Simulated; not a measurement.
# La2Au2Ge2, r2SCAN: a self-consistent calculation at fixed positions

Program: an electronic-structure code (development build), plane waves with its own PAW datasets. The cell is a known structure type with other elements put in, at an estimated volume. It was generated, and needn't be a real material.

## Input

Lengths are in Å, energies in eV and positions fractional. Keys for the starting density, mixing and convergence are left out.

```yaml
crystal:
  lattice:
    - [-2.283986, 3.659043, 3.912213]
    - [4.567971, 0.0, 0.0]
    - [2.283986, 3.659043, -3.912213]
  atoms:
    - { symbol: La, position: [0.2064, 0.7064, 0.7936] }
    - { symbol: La, position: [0.62735, 0.62735, 0.37265] }
    - { symbol: Au, position: [0.21675, 0.00243, 0.21189] }
    - { symbol: Au, position: [0.78811, 0.00243, 0.78325] }
    - { symbol: Ge, position: [0.64588, 0.33353, 0.97882] }
    - { symbol: Ge, position: [0.02118, 0.33353, 0.35412] }
kpoints:
  mp_grid: { grid: [4, 5, 4], shift: [0.0, 0.5, 0.0] }
magnetization:
  spin_polarized: false
scf:
  occupations: { method: fermi_dirac }
  lower_state_search: "off"
hamiltonian:
  pseudopotentials: { kind: paw }
  xc: r2scan
basis:
  ecutwfc: 500
```

## Result

- Free energy: -47467.2628 eV per cell, -7911.2105 eV per atom (its zero depends on the PAW datasets)
- Energy extrapolated to zero smearing: -47467.2090 eV per cell
- Valence electrons: 88
- k-points at the start of the run: 27
- Spin: not polarised

Electrons near each atom are the smooth valence density's integral over a sphere (radii in Å: La 1.40, Au 1.40, Ge 1.40). The spheres may overlap, only waves up to 11 Å⁻¹ are summed, and the values aren't ionic charges.

| Atom | Electrons |
|---|---|
| La 1 | 8.22 |
| La 2 | 8.28 |
| Au 3 | 18.02 |
| Au 4 | 18.02 |
| Ge 5 | 13.06 |
| Ge 6 | 13.06 |

Long-wave Fourier components of the smooth valence density, as the integral over the cell of the density times exp(-iG·r), in electrons:

| h k l | d, Å | Re | Im |
|---|---|---|---|
| 0 0 1 | 5.345 | 8.60 | -6.11 |
| 1 0 0 | 5.345 | 8.60 | 6.11 |
| 0 1 0 | 3.945 | 11.8 | -9.87 |
| 1 -1 -1 | 3.945 | 11.8 | -9.87 |
| 1 0 -1 | 3.912 | 12.2 | 9.49 |
| 0 1 1 | 3.875 | -2.11 | 0.00 |
| 1 -1 0 | 3.875 | -2.11 | 0.00 |
| 1 0 1 | 3.659 | -29.1 | 0.00 |
| 0 1 -1 | 2.753 | 11.0 | -7.83 |
| 1 1 0 | 2.753 | 11.0 | -7.83 |
| 2 -1 -1 | 2.753 | 11.0 | -7.83 |
| 1 -1 -2 | 2.753 | 11.0 | -7.83 |
| 1 -1 1 | 2.683 | -15.6 | -16.7 |
| 0 1 2 | 2.683 | -15.6 | -16.7 |

This state isn't known to be the ground state.
